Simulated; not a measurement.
# Be5Au, PBE: a self-consistent calculation at fixed positions

Program: an electronic-structure code (development build), plane waves with its own PAW datasets. The cell is strained, with displaced atoms. It was generated, and needn't be a real material.

## Input

Lengths are in Å, energies in eV and positions fractional. Keys for the starting density, mixing and convergence are left out.

```yaml
crystal:
  lattice:
    - [-0.008441, 3.052414, 3.061658]
    - [3.013263, 0.013319, 3.039899]
    - [3.05436, 3.071751, -0.027778]
  atoms:
    - { symbol: Be, position: [0.668095, 0.604111, 0.65675] }
    - { symbol: Be, position: [0.09014, 0.62181, 0.631133] }
    - { symbol: Be, position: [0.62045, 0.628334, 0.16133] }
    - { symbol: Be, position: [0.631004, 0.149375, 0.63474] }
    - { symbol: Au, position: [0.968794, 0.085242, 0.954584] }
    - { symbol: Be, position: [0.22307, 0.275682, 0.227143] }
kpoints:
  mp_grid: { grid: [5, 5, 5], shift: [0.5, 0.0, 0.0] }
magnetization:
  spin_polarized: false
scf:
  occupations: { method: fermi_dirac }
  lower_state_search: "off"
hamiltonian:
  pseudopotentials: { kind: paw }
  xc: pbe
basis:
  ecutwfc: 420
```

## Result

- Free energy: -13612.2672 eV per cell, -2268.7112 eV per atom (its zero depends on the PAW datasets)
- Energy extrapolated to zero smearing: -13612.2528 eV per cell
- Valence electrons: 29
- k-points at the start of the run: 63
- Spin: not polarised

Electrons near each atom are the smooth valence density's integral over a sphere (radii in Å: Be 1.31, Au 1.40). The spheres may overlap, only waves up to 11 Å⁻¹ are summed, and the values aren't ionic charges.

| Atom | Electrons |
|---|---|
| Be 1 | 2.85 |
| Be 2 | 2.62 |
| Be 3 | 2.39 |
| Be 4 | 2.49 |
| Au 5 | 18.28 |
| Be 6 | 1.90 |

Long-wave Fourier components of the smooth valence density, as its integral over the cell times exp(-iG·r), in electrons:

| h k l | d, Å | Re | Im |
|---|---|---|---|
| 0 0 1 | 3.559 | 11.6 | 4.32 |
| 1 0 0 | 3.529 | 12.2 | 3.41 |
| 1 1 1 | 3.516 | 11.8 | -1.22 |
| 0 1 0 | 3.495 | 9.68 | -6.44 |
| 1 1 0 | 3.064 | 10.5 | -4.01 |
| 1 0 1 | 3.055 | 9.54 | 5.36 |
| 0 1 1 | 3.038 | 11.1 | -2.97 |
| 1 0 -1 | 2.175 | 8.17 | -0.85 |
| 1 1 2 | 2.166 | 7.94 | 2.03 |
| 0 1 -1 | 2.166 | 5.56 | -5.82 |
| 2 1 1 | 2.162 | 8.05 | 1.11 |
| 1 -1 0 | 2.143 | 5.90 | 5.13 |
| 1 2 1 | 2.140 | 6.64 | -4.25 |
| 1 1 -1 | 1.857 | 4.88 | -3.47 |

This state isn't known to be the ground state.
